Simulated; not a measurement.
# Tb4B8Co4, PBE: a self-consistent calculation at fixed positions

Program: an electronic-structure code (development build), plane waves with its own PAW datasets. The cell is a known structure type with other elements put in, at an estimated volume. It was generated, and needn't be a real material.

## Input

Lengths are in Å, energies in eV and positions fractional. Keys for the starting density, mixing and convergence are left out.

```yaml
crystal:
  lattice:
    - [6.673658, 0.0, 0.0]
    - [0.0, 3.445357, 0.0]
    - [0.0, 0.0, 9.051362]
  atoms:
    - { symbol: Tb, position: [0.135, 0.25, 0.13] }
    - { symbol: Tb, position: [0.365, 0.75, 0.63] }
    - { symbol: Tb, position: [0.635, 0.25, 0.37] }
    - { symbol: Tb, position: [0.865, 0.75, 0.87] }
    - { symbol: B, position: [0.17, 0.25, 0.808] }
    - { symbol: B, position: [0.33, 0.75, 0.308] }
    - { symbol: B, position: [0.67, 0.25, 0.692] }
    - { symbol: B, position: [0.83, 0.75, 0.192] }
    - { symbol: B, position: [0.242, 0.25, 0.404] }
    - { symbol: B, position: [0.258, 0.75, 0.904] }
    - { symbol: B, position: [0.742, 0.25, 0.096] }
    - { symbol: B, position: [0.758, 0.75, 0.596] }
    - { symbol: Co, position: [0.995, 0.25, 0.62] }
    - { symbol: Co, position: [0.505, 0.75, 0.12] }
    - { symbol: Co, position: [0.495, 0.25, 0.88] }
    - { symbol: Co, position: [0.005, 0.75, 0.38] }
kpoints:
  mp_grid: { grid: [3, 5, 2], shift: [0.0, 0.5, 0.5] }
magnetization:
  spin_polarized: false
scf:
  occupations: { method: fermi_dirac }
  lower_state_search: "off"
hamiltonian:
  pseudopotentials: { kind: paw }
  xc: pbe
basis:
  ecutwfc: 420
```

## Result

- Free energy: -61509.3393 eV per cell, -3844.3337 eV per atom (its zero depends on the PAW datasets)
- Energy extrapolated to zero smearing: -61507.7799 eV per cell
- Valence electrons: 168
- k-points at the start of the run: 6
- Spin: not polarised

Electrons near each atom are the smooth valence density's integral over a sphere (radii in Å: Tb 1.40, B 1.15, Co 1.39). The spheres may overlap, only waves up to 11 Å⁻¹ are summed, and the values aren't ionic charges.

| Atom | Electrons |
|---|---|
| Tb 1 | 17.00 |
| Tb 2 | 17.00 |
| Tb 3 | 17.00 |
| Tb 4 | 17.00 |
| B 5 | 2.80 |
| B 6 | 2.80 |
| B 7 | 2.80 |
| B 8 | 2.80 |
| B 9 | 2.67 |
| B 10 | 2.67 |
| B 11 | 2.67 |
| B 12 | 2.67 |
| Co 13 | 16.71 |
| Co 14 | 16.71 |
| Co 15 | 16.71 |
| Co 16 | 16.71 |

Long-wave Fourier components of the smooth valence density, as its integral over the cell times exp(-iG·r), in electrons:

| h k l | d, Å | Re | Im |
|---|---|---|---|
| 1 0 1 | 5.372 | -14.7 | 0.00 |
| 1 0 -1 | 5.372 | -14.7 | 0.00 |
| 0 0 2 | 4.526 | -3.56 | 0.00 |
| 1 0 2 | 3.746 | -27.8 | 0.00 |
| 1 0 -2 | 3.746 | 27.8 | 0.00 |
| 2 0 0 | 3.337 | 36.9 | 0.00 |
| 0 1 1 | 3.220 | 2.28 | 0.00 |
| 0 1 -1 | 3.220 | -2.28 | 0.00 |
| 2 0 1 | 3.131 | -32.5 | 0.00 |
| 2 0 -1 | 3.131 | 32.5 | 0.00 |
| 1 1 1 | 2.900 | -21.6 | 0.00 |
| 1 1 -1 | 2.900 | -21.6 | 0.00 |
| 1 -1 1 | 2.900 | 21.6 | 0.00 |
| 1 -1 -1 | 2.900 | 21.6 | 0.00 |

This state isn't known to be the ground state.
